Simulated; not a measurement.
# Sb4Mo4C2As, PBE: a self-consistent calculation at fixed positions

Program: an electronic-structure code (development build), plane waves with its own PAW datasets. The cell is a crystal's, with a point defect. It was generated, and needn't be a real material.

## Input

Lengths are in Å, energies in eV and positions fractional. Keys for the starting density, mixing and convergence are left out.

```yaml
crystal:
  lattice:
    - [5.410359, 3.025512, 0.063905]
    - [-1.838399, 3.086041, -0.096859]
    - [1.988026, 2.891303, 9.339088]
  atoms:
    - { symbol: Sb, position: [0.255068, 0.61392, 0.832999] }
    - { symbol: Sb, position: [0.747153, 0.073444, 0.831241] }
    - { symbol: Sb, position: [0.243425, 0.921164, 0.167856] }
    - { symbol: Sb, position: [0.756247, 0.451434, 0.161562] }
    - { symbol: Mo, position: [0.50254, 0.817687, 0.372653] }
    - { symbol: Mo, position: [0.983016, 0.342636, 0.343358] }
    - { symbol: Mo, position: [0.043331, 0.679536, 0.65156] }
    - { symbol: Mo, position: [0.518334, 0.182567, 0.659921] }
    - { symbol: C, position: [0.222376, 0.269042, 0.508572] }
    - { symbol: C, position: [0.796974, 0.767759, 0.488985] }
    - { symbol: As, position: [0.457627, 0.47514, 0.021797] }
kpoints:
  mp_grid: { grid: [3, 5, 2], shift: [0.5, 0.0, 0.0] }
magnetization:
  spin_polarized: false
scf:
  occupations: { method: fermi_dirac }
  lower_state_search: "off"
hamiltonian:
  pseudopotentials: { kind: paw }
  xc: pbe
basis:
  ecutwfc: 420
```

## Result

- Free energy: -51109.6116 eV per cell, -4646.3283 eV per atom (its zero depends on the PAW datasets)
- Energy extrapolated to zero smearing: -51109.4595 eV per cell
- Valence electrons: 139
- k-points at the start of the run: 16
- Spin: not polarised

Electrons near each atom are the smooth valence density's integral over a sphere (radii in Å: Sb 1.40, Mo 1.40, C 1.06, As 1.40). The spheres may overlap, only waves up to 11 Å⁻¹ are summed, and the values aren't ionic charges.

| Atom | Electrons |
|---|---|
| Sb 1 | 13.42 |
| Sb 2 | 13.36 |
| Sb 3 | 13.55 |
| Sb 4 | 13.27 |
| Mo 5 | 12.32 |
| Mo 6 | 12.60 |
| Mo 7 | 12.56 |
| Mo 8 | 12.52 |
| C 9 | 3.42 |
| C 10 | 3.40 |
| As 11 | 14.54 |

Long-wave Fourier components of the smooth valence density, as its integral over the cell times exp(-iG·r), in electrons:

| h k l | d, Å | Re | Im |
|---|---|---|---|
| 0 0 1 | 9.344 | 3.88 | -0.27 |
| 1 0 1 | 5.915 | -10.4 | -4.42 |
| 1 0 0 | 5.848 | -11.2 | -3.89 |
| 0 0 2 | 4.672 | -17.6 | -2.89 |
| 1 0 2 | 4.436 | -16.4 | -1.65 |
| 1 0 -1 | 4.351 | -13.6 | -1.05 |
| 0 1 0 | 3.558 | -11.7 | 2.73 |
| 0 1 1 | 3.489 | -10.6 | 2.96 |
| 1 0 3 | 3.228 | -7.27 | 6.64 |
| 0 1 -1 | 3.182 | -9.70 | -5.90 |
| 1 0 -2 | 3.174 | -7.51 | -3.20 |
| 1 -1 0 | 3.141 | -20.0 | 0.38 |
| 0 0 3 | 3.115 | -2.64 | -8.97 |
| 2 0 1 | 3.098 | -16.5 | 5.89 |

This state isn't known to be the ground state.
